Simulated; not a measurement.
# Na4Mg2Pb2, r2SCAN: a self-consistent calculation at fixed positions

Program: an electronic-structure code (development build), plane waves with its own PAW datasets. The cell is a known structure type with other elements put in, at an estimated volume, with no exact symmetry. It was generated, and needn't be a real material.

## Input

Lengths are in Å, energies in eV and positions fractional. Keys for the starting density, mixing and convergence are left out.

```yaml
crystal:
  lattice:
    - [5.20476721, -0.05094899, -0.11561483]
    - [-2.64650645, 4.5465867, -0.00856395]
    - [-0.23012122, -0.15254339, 10.0747779]
  atoms:
    - { symbol: Na, position: [0.315549, 0.680633, 0.586843] }
    - { symbol: Na, position: [0.69004, 0.335045, 0.051935] }
    - { symbol: Na, position: [0.327242, 0.650331, 0.912779] }
    - { symbol: Na, position: [0.597174, 0.286587, 0.389322] }
    - { symbol: Mg, position: [0.045437, 0.035621, 0.226463] }
    - { symbol: Mg, position: [0.043923, 0.966277, 0.757754] }
    - { symbol: Pb, position: [0.308291, 0.660774, 0.212256] }
    - { symbol: Pb, position: [0.668536, 0.332579, 0.744341] }
kpoints:
  mp_grid: { grid: [4, 4, 2], shift: [0.0, 0.0, 0.0] }
magnetization:
  spin_polarized: false
scf:
  occupations: { method: cold, width: 0.2235 }
  lower_state_search: "off"
hamiltonian:
  pseudopotentials: { kind: paw }
  xc: r2scan
basis:
  ecutwfc: 500
```

## Result

- Free energy: -33650.0840 eV per cell, -4206.2605 eV per atom (its zero depends on the PAW datasets)
- Energy extrapolated to zero smearing: -33650.0786 eV per cell
- Valence electrons: 84
- k-points at the start of the run: 20
- Spin: not polarised

Electrons near each atom are the smooth valence density's integral over a sphere (radii in Å: Na 1.40, Mg 1.40, Pb 1.40). The spheres may overlap, only waves up to 11 Å⁻¹ are summed, and the values aren't ionic charges.

| Atom | Electrons |
|---|---|
| Na 1 | 8.22 |
| Na 2 | 8.27 |
| Na 3 | 8.29 |
| Na 4 | 8.22 |
| Mg 5 | 8.79 |
| Mg 6 | 8.80 |
| Pb 7 | 12.16 |
| Pb 8 | 12.17 |

Long-wave Fourier components of the smooth valence density, as the integral over the cell of the density times exp(-iG·r), in electrons:

| h k l | d, Å | Re | Im |
|---|---|---|---|
| 0 0 1 | 10.064 | 6.06 | 1.13 |
| 0 0 2 | 5.032 | -22.8 | -4.55 |
| 1 -1 0 | 4.548 | -12.2 | -5.53 |
| 0 1 0 | 4.519 | -8.05 | -1.23 |
| 1 0 0 | 4.468 | -8.70 | -7.43 |
| 1 -1 -1 | 4.183 | -7.55 | 3.77 |
| 0 1 -1 | 4.170 | -3.09 | 2.29 |
| 1 0 -1 | 4.168 | 8.48 | 0.44 |
| 1 -1 1 | 4.107 | 6.33 | 1.38 |
| 0 1 1 | 4.076 | -2.79 | -0.32 |
| 1 0 1 | 4.004 | -3.12 | 0.69 |
| 1 0 -2 | 3.434 | -9.21 | 8.00 |
| 1 -1 -2 | 3.416 | -17.0 | 2.36 |
| 0 1 -2 | 3.414 | -18.0 | -0.02 |

This state isn't known to be the ground state.
